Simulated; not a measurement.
# NaBiCu2Cl6, r2SCAN: a self-consistent calculation at fixed positions

Program: an electronic-structure code (development build), plane waves with its own PAW datasets. The cell is a known structure type with other elements put in, then strained and with its atoms displaced. It was generated, and needn't be a real material.

## Input

Lengths are in Å, energies in eV and positions fractional. Keys for the starting density, mixing and convergence are left out.

```yaml
crystal:
  lattice:
    - [-0.01918, 5.054041, 4.908109]
    - [4.97936, -0.019957, 4.908886]
    - [5.00884, 5.084298, -0.049437]
  atoms:
    - { symbol: Na, position: [0.965815, 0.036604, 0.963457] }
    - { symbol: Bi, position: [0.46383, 0.530625, 0.483543] }
    - { symbol: Cu, position: [0.293779, 0.172921, 0.241139] }
    - { symbol: Cu, position: [0.761352, 0.749766, 0.759897] }
    - { symbol: Cl, position: [0.758407, 0.229404, 0.277222] }
    - { symbol: Cl, position: [0.248137, 0.773047, 0.248014] }
    - { symbol: Cl, position: [0.259867, 0.712467, 0.765539] }
    - { symbol: Cl, position: [0.731407, 0.270873, 0.715073] }
    - { symbol: Cl, position: [0.241776, 0.224857, 0.797824] }
    - { symbol: Cl, position: [0.692811, 0.743659, 0.334896] }
kpoints:
  mp_grid: { grid: [3, 3, 3], shift: [0.5, 0.5, 0.0] }
magnetization:
  spin_polarized: false
scf:
  occupations: { method: fermi_dirac }
  lower_state_search: "off"
hamiltonian:
  pseudopotentials: { kind: paw }
  xc: r2scan
basis:
  ecutwfc: 500
```

## Result

- Free energy: -33665.6379 eV per cell, -3366.5638 eV per atom (its zero depends on the PAW datasets)
- Energy extrapolated to zero smearing: -33665.6140 eV per cell
- Valence electrons: 104
- k-points at the start of the run: 14
- Spin: not polarised

Electrons near each atom are the smooth valence density's integral over a sphere (radii in Å: Na 1.40, Bi 1.40, Cu 1.40, Cl 1.28). The spheres may overlap, only waves up to 11 Å⁻¹ are summed, and the values aren't ionic charges.

| Atom | Electrons |
|---|---|
| Na 1 | 8.52 |
| Bi 2 | 13.18 |
| Cu 3 | 17.71 |
| Cu 4 | 17.69 |
| Cl 5 | 6.26 |
| Cl 6 | 6.36 |
| Cl 7 | 6.34 |
| Cl 8 | 6.29 |
| Cl 9 | 6.27 |
| Cl 10 | 6.40 |

Long-wave Fourier components of the smooth valence density, as its integral over the cell times exp(-iG·r), in electrons:

| h k l | d, Å | Re | Im |
|---|---|---|---|
| 0 0 1 | 5.821 | -5.06 | 1.19 |
| 0 1 0 | 5.775 | 4.20 | 2.17 |
| 1 0 0 | 5.774 | -9.84 | -0.79 |
| 1 1 1 | 5.744 | -13.6 | -0.60 |
| 1 0 1 | 5.079 | -4.41 | 6.57 |
| 0 1 1 | 5.003 | -1.95 | -12.9 |
| 1 1 0 | 4.933 | -2.85 | -4.78 |
| 1 1 2 | 3.568 | 35.8 | 2.80 |
| 1 -1 0 | 3.561 | 32.9 | -3.81 |
| 0 1 -1 | 3.556 | 36.9 | 2.17 |
| 1 0 -1 | 3.530 | 39.4 | -10.1 |
| 2 1 1 | 3.521 | 37.2 | 0.70 |
| 1 2 1 | 3.496 | 34.1 | 5.78 |
| 1 0 2 | 3.063 | -1.61 | 1.95 |

This state isn't known to be the ground state.
